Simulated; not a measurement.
# CeCo3B2, a composed functional: a self-consistent calculation at fixed positions

Program: an electronic-structure code (development build), plane waves with its own PAW datasets. The cell is a known structure type with other elements put in, at an estimated volume. It was generated, and needn't be a real material.

## Input

Lengths are in Å, energies in eV and positions fractional. Keys for the starting density, mixing and convergence are left out.

```yaml
crystal:
  lattice:
    - [5.23083992, 0.0, 0.0]
    - [-2.61541996, 4.5300422, 0.0]
    - [0.0, 0.0, 3.18515235]
  atoms:
    - { symbol: Ce, position: [0.0, 0.0, 0.0] }
    - { symbol: Co, position: [0.5, 0.0, 0.5] }
    - { symbol: Co, position: [0.5, 0.5, 0.5] }
    - { symbol: Co, position: [0.0, 0.5, 0.5] }
    - { symbol: B, position: [0.3333, 0.6667, 0.0] }
    - { symbol: B, position: [0.6666, 0.3333, 0.0] }
kpoints:
  mp_grid: { grid: [2, 2, 3], shift: [0, 0, 0] }
magnetization:
  spin_polarized: false
scf:
  occupations: { method: fermi_dirac }
hamiltonian:
  pseudopotentials: { kind: paw }
  xc: { preset: r2scan0, exx: 0.252 }
basis:
  ecutwfc: 500
```

## Result

The hybrid ran on the mesh above. Its free energy and density were then corrected to a 4×4×6 mesh, by adding the change that an r2SCAN run showed between the two meshes.

- Free energy: -22286.0919 eV per cell, -3714.3487 eV per atom (its zero depends on the PAW datasets)
- Valence electrons: 69
- k-points at the start of the run: 6
- Spin: not polarised

Electrons near each atom are the smooth valence density's integral over a sphere (radii in Å: Ce 1.40, Co 1.39, B 1.15). The spheres may overlap, only waves up to 11 Å⁻¹ are summed, and the values aren't ionic charges.

| Atom | Electrons |
|---|---|
| Ce 1 | 9.31 |
| Co 2 | 17.07 |
| Co 3 | 17.07 |
| Co 4 | 17.07 |
| B 5 | 2.72 |
| B 6 | 2.72 |

Long-wave Fourier components of the smooth valence density, as its integral over the cell times exp(-iG·r), in electrons:

| h k l | d, Å | Re | Im |
|---|---|---|---|
| 0 1 0 | 4.530 | -9.43 | 0.00 |
| 1 0 0 | 4.530 | -9.43 | 0.00 |
| 1 -1 0 | 4.530 | -9.43 | 0.00 |
| 0 0 1 | 3.185 | -31.3 | 0.00 |
| 1 1 0 | 2.615 | -6.49 | 0.00 |
| 1 -2 0 | 2.615 | -6.49 | 0.00 |
| 2 -1 0 | 2.615 | -6.49 | 0.00 |
| 0 1 1 | 2.606 | 14.0 | 0.00 |
| 0 1 -1 | 2.606 | 14.0 | 0.00 |
| 1 0 1 | 2.606 | 14.0 | 0.00 |
| 1 0 -1 | 2.606 | 14.0 | 0.00 |
| 1 -1 1 | 2.606 | 14.0 | 0.00 |
| 1 -1 -1 | 2.606 | 14.0 | 0.00 |
| 0 2 0 | 2.265 | 33.2 | 0.00 |

This state isn't known to be the ground state.
